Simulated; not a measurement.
# Ga2Cu, r2SCAN: a self-consistent calculation at fixed positions

Program: an electronic-structure code (development build), plane waves with its own PAW datasets. The cell is strained, with displaced atoms. It was generated, and needn't be a real material.

## Input

Lengths are in Å, energies in eV and positions fractional. Keys for the starting density, mixing and convergence are left out.

```yaml
crystal:
  lattice:
    - [2.859377, 0.046569, -0.071316]
    - [0.046569, 2.932423, 0.055477]
    - [-0.147143, 0.114462, 5.739769]
  atoms:
    - { symbol: Ga, position: [0.469136, 0.374946, 0.348111] }
    - { symbol: Ga, position: [0.512254, 0.459103, 0.721798] }
    - { symbol: Cu, position: [0.028209, 0.040909, 0.034014] }
kpoints:
  mp_grid: { grid: [6, 6, 3], shift: [0.5, 0.0, 0.5] }
magnetization:
  spin_polarized: false
scf:
  occupations: { method: fermi_dirac, width: 0.013 }
  lower_state_search: "off"
hamiltonian:
  pseudopotentials: { kind: paw }
  xc: r2scan
basis:
  ecutwfc: 500
```

## Result

- Free energy: -14211.2188 eV per cell, -4737.0729 eV per atom (its zero depends on the PAW datasets)
- Energy extrapolated to zero smearing: -14211.2179 eV per cell
- Valence electrons: 45
- k-points at the start of the run: 54
- Spin: not polarised

Electrons near each atom are the smooth valence density's integral over a sphere (radii in Å: Ga 1.40, Cu 1.40). The spheres may overlap, only waves up to 11 Å⁻¹ are summed, and the values aren't ionic charges.

| Atom | Electrons |
|---|---|
| Ga 1 | 12.22 |
| Ga 2 | 12.18 |
| Cu 3 | 18.52 |

Long-wave Fourier components of the smooth valence density, as its integral over the cell times exp(-iG·r), in electrons:

| h k l | d, Å | Re | Im |
|---|---|---|---|
| 0 0 1 | 5.731 | 8.40 | -1.77 |
| 0 1 0 | 2.929 | -1.06 | -12.3 |
| 0 0 2 | 2.865 | 1.80 | -0.67 |
| 1 0 0 | 2.855 | -3.47 | -3.55 |
| 0 1 1 | 2.652 | 14.4 | -5.59 |
| 1 0 -1 | 2.610 | 21.8 | 2.84 |
| 0 1 -1 | 2.567 | 21.0 | 6.27 |
| 1 0 1 | 2.505 | 16.4 | -5.75 |
| 0 1 2 | 2.091 | 21.3 | -6.40 |
| 1 1 0 | 2.080 | 21.6 | 2.28 |
| 1 0 -2 | 2.077 | 18.7 | 6.93 |
| 1 -1 0 | 2.011 | 23.7 | -5.26 |
| 0 1 -2 | 2.009 | 15.1 | 7.48 |
| 1 0 2 | 1.972 | 19.2 | -10.4 |

This state isn't known to be the ground state.
